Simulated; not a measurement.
# ReCs2I6, r2SCAN with spin-orbit coupling: a self-consistent calculation at fixed positions

Program: an electronic-structure code (development build), plane waves with its own PAW datasets. The cell is a known structure type with other elements put in, at an estimated volume. It was generated, and needn't be a real material.

## Input

Lengths are in Å, energies in eV and positions fractional. Keys for the starting density, mixing and convergence are left out.

```yaml
crystal:
  lattice:
    - [0.0, 5.596692, 5.596692]
    - [5.596692, 0.0, 5.596692]
    - [5.596692, 5.596692, 0.0]
  atoms:
    - { symbol: Re, position: [0.0, 0.0, 0.0] }
    - { symbol: Cs, position: [0.25, 0.25, 0.25] }
    - { symbol: Cs, position: [0.75, 0.75, 0.75] }
    - { symbol: I, position: [0.76, 0.24, 0.24] }
    - { symbol: I, position: [0.24, 0.76, 0.24] }
    - { symbol: I, position: [0.24, 0.76, 0.76] }
    - { symbol: I, position: [0.76, 0.24, 0.76] }
    - { symbol: I, position: [0.24, 0.24, 0.76] }
    - { symbol: I, position: [0.76, 0.76, 0.24] }
kpoints:
  mp_grid: { grid: [3, 3, 3], shift: [0.0, 0.0, 0.0] }
magnetization:
  noncollinear: true
  spin_orbit: true
scf:
  occupations: { method: fermi_dirac }
hamiltonian:
  pseudopotentials: { kind: paw_fr }
  xc: r2scan
basis:
  ecutwfc: 500
```

## Result

- Free energy: -67305.7243 eV per cell, -7478.4138 eV per atom (its zero depends on the PAW datasets)
- Energy extrapolated to zero smearing: -67305.6204 eV per cell
- Valence electrons: 135
- k-points at the start of the run: 4
- Spin: spinor wavefunctions, with every site's spin moment under 0.01 μB

Electrons near each atom are the smooth valence density's integral over a sphere (radii in Å: Re 1.40, Cs 1.40, I 1.40). The spheres may overlap, only waves up to 11 Å⁻¹ are summed, and the values aren't ionic charges.

| Atom | Electrons |
|---|---|
| Re 1 | 13.50 |
| Cs 2 | 6.68 |
| Cs 3 | 6.68 |
| I 4 | 15.15 |
| I 5 | 15.15 |
| I 6 | 15.15 |
| I 7 | 15.15 |
| I 8 | 15.15 |
| I 9 | 15.15 |

Long-wave Fourier components of the smooth valence density, as the integral over the cell of the density times exp(-iG·r), in electrons:

| h k l | d, Å | Re | Im |
|---|---|---|---|
| 0 0 1 | 6.463 | 18.6 | 0.00 |
| 0 1 0 | 6.463 | 18.6 | 0.00 |
| 1 0 0 | 6.463 | 18.6 | 0.00 |
| 1 1 1 | 6.463 | 18.6 | 0.00 |
| 0 1 1 | 5.597 | 28.7 | 0.00 |
| 1 0 1 | 5.597 | 28.7 | 0.00 |
| 1 1 0 | 5.597 | 28.7 | 0.00 |
| 1 2 1 | 3.958 | -4.93 | 0.00 |
| 2 1 1 | 3.958 | -4.93 | 0.00 |
| 0 1 -1 | 3.958 | -4.93 | 0.00 |
| 1 0 -1 | 3.958 | -4.93 | 0.00 |
| 1 1 2 | 3.958 | -4.93 | 0.00 |
| 1 -1 0 | 3.958 | -4.93 | 0.00 |
| 0 1 2 | 3.375 | 7.81 | 0.00 |

A later search on this cell and these settings reached a state 78 meV per atom lower, so the state above isn't the ground state.
